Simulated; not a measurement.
# CHf, RPBE: a self-consistent calculation at fixed positions

Program: an electronic-structure code (development build), plane waves with its own PAW datasets. The cell is a known structure type with other elements put in, at an estimated volume, with no exact symmetry. It was generated, and needn't be a real material.

## Input

Lengths are in Å, energies in eV and positions fractional. Keys for the starting density, mixing and convergence are left out.

```yaml
crystal:
  lattice:
    - [0.02395721, 2.50317908, 2.45139805]
    - [2.47130129, 0.02999107, 2.44536317]
    - [2.50670542, 2.53254935, -0.00541306]
  atoms:
    - { symbol: C, position: [0.870803, 0.953031, 0.034039] }
    - { symbol: Hf, position: [0.569968, 0.402859, 0.485213] }
kpoints:
  mp_grid: { grid: [6, 6, 6], shift: [0.5, 0.0, 0.5] }
magnetization:
  spin_polarized: false
scf:
  occupations: { method: gaussian, width: 0.0388 }
  lower_state_search: "off"
hamiltonian:
  pseudopotentials: { kind: paw }
  xc: rpbe
basis:
  ecutwfc: 420
```

## Result

- Free energy: -15986.8640 eV per cell, -7993.4320 eV per atom (its zero depends on the PAW datasets)
- Energy extrapolated to zero smearing: -15986.8640 eV per cell
- Valence electrons: 30
- k-points at the start of the run: 108
- Spin: not polarised

Electrons near each atom are the smooth valence density's integral over a sphere (radii in Å: C 1.06, Hf 1.40). The spheres may overlap, only waves up to 11 Å⁻¹ are summed, and the values aren't ionic charges.

| Atom | Electrons |
|---|---|
| C 1 | 3.81 |
| Hf 2 | 24.06 |

Long-wave Fourier components of the smooth valence density, as its integral over the cell times exp(-iG·r), in electrons:

| h k l | d, Å | Re | Im |
|---|---|---|---|
| 0 0 1 | 2.886 | -14.5 | -2.08 |
| 1 1 1 | 2.878 | -14.8 | -2.55 |
| 1 0 0 | 2.842 | -13.6 | 8.88 |
| 0 1 0 | 2.833 | -11.5 | -8.90 |
| 1 0 1 | 2.502 | 15.8 | -4.04 |
| 0 1 1 | 2.477 | 13.4 | 9.88 |
| 1 1 0 | 2.451 | 15.5 | 4.21 |
| 1 1 2 | 1.782 | 10.4 | 4.16 |
| 2 1 1 | 1.751 | 9.92 | -1.00 |
| 0 1 -1 | 1.751 | 9.44 | 5.39 |
| 1 0 -1 | 1.746 | 9.15 | -4.48 |
| 1 -1 0 | 1.740 | 5.70 | -8.38 |
| 1 2 1 | 1.738 | 6.70 | 8.40 |
| 1 0 2 | 1.515 | -7.44 | 2.14 |

This state isn't known to be the ground state.
